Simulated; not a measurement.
# Cs4F8O2Te2, a composed functional: a self-consistent calculation at fixed positions

Program: an electronic-structure code (development build), plane waves with its own PAW datasets. The cell is a crystal's, with a point defect. It was generated, and needn't be a real material.

## Input

Lengths are in Å, energies in eV and positions fractional. Keys for the starting density, mixing and convergence are left out.

```yaml
crystal:
  lattice:
    - [6.616722, -0.011137, 0.087737]
    - [3.320538, -7.047027, -0.040212]
    - [-0.093974, -0.082366, -7.13645]
  atoms:
    - { symbol: Cs, position: [0.564449, 0.870097, 0.74973] }
    - { symbol: Cs, position: [0.434775, 0.1283, 0.24786] }
    - { symbol: F, position: [0.117497, 0.219116, 0.947897] }
    - { symbol: F, position: [0.882173, 0.786611, 0.451364] }
    - { symbol: F, position: [0.335251, 0.779444, 0.052486] }
    - { symbol: O, position: [0.666741, 0.216938, 0.550702] }
    - { symbol: F, position: [0.886535, 0.781942, 0.053246] }
    - { symbol: F, position: [0.115017, 0.21687, 0.549739] }
    - { symbol: F, position: [0.661677, 0.220326, 0.947991] }
    - { symbol: F, position: [0.327266, 0.783946, 0.446265] }
    - { symbol: Cs, position: [0.238787, 0.510647, 0.74665] }
    - { symbol: Cs, position: [0.754902, 0.488446, 0.252652] }
    - { symbol: O, position: [0.776854, 0.454675, 0.750241] }
    - { symbol: F, position: [0.231946, 0.548964, 0.252028] }
    - { symbol: Te, position: [0.895108, 0.212683, 0.748123] }
    - { symbol: Te, position: [0.111414, 0.788093, 0.248504] }
kpoints:
  mp_grid: { grid: [3, 3, 3], shift: [0.5, 0.0, 0.5] }
magnetization:
  spin_polarized: false
scf:
  occupations: { method: fermi_dirac }
  lower_state_search: "off"
hamiltonian:
  pseudopotentials: { kind: paw }
  xc: { exchange: rpw86, correlation: pbe }
basis:
  ecutwfc: 420
```

## Result

- Free energy: -44639.1889 eV per cell, -2789.9493 eV per atom (its zero depends on the PAW datasets)
- Energy extrapolated to zero smearing: -44639.1887 eV per cell
- Valence electrons: 136
- k-points at the start of the run: 14
- Spin: not polarised

Electrons near each atom are the smooth valence density's integral over a sphere (radii in Å: Cs 1.40, F 0.96, O 0.95, Te 1.40). The spheres may overlap, only waves up to 11 Å⁻¹ are summed, and the values aren't ionic charges.

| Atom | Electrons |
|---|---|
| Cs 1 | 6.69 |
| Cs 2 | 6.69 |
| F 3 | 6.74 |
| F 4 | 6.67 |
| F 5 | 6.70 |
| O 6 | 5.60 |
| F 7 | 6.71 |
| F 8 | 6.72 |
| F 9 | 6.70 |
| F 10 | 6.73 |
| Cs 11 | 6.68 |
| Cs 12 | 6.68 |
| O 13 | 5.86 |
| F 14 | 6.90 |
| Te 15 | 14.96 |
| Te 16 | 14.96 |

Long-wave Fourier components of the smooth valence density, as its integral over the cell times exp(-iG·r), in electrons:

| h k l | d, Å | Re | Im |
|---|---|---|---|
| 0 0 1 | 7.133 | 0.40 | -0.87 |
| 0 1 0 | 7.040 | 1.06 | 0.78 |
| 1 1 0 | 5.996 | 17.4 | -0.13 |
| 1 0 0 | 5.978 | 18.0 | -1.98 |
| 0 1 1 | 5.071 | 34.4 | -0.12 |
| 0 1 -1 | 4.953 | -34.4 | -1.02 |
| 1 0 -1 | 4.660 | 20.8 | -0.57 |
| 1 1 -1 | 4.622 | -21.1 | 1.95 |
| 1 1 1 | 4.559 | 21.5 | -0.90 |
| 1 0 1 | 4.507 | -22.5 | 1.27 |
| 1 2 0 | 3.835 | -21.8 | 0.81 |
| 1 -1 0 | 3.821 | -20.4 | 0.88 |
| 0 0 2 | 3.567 | -10.5 | 0.15 |
| 0 2 0 | 3.520 | -44.2 | -0.05 |

This state isn't known to be the ground state.
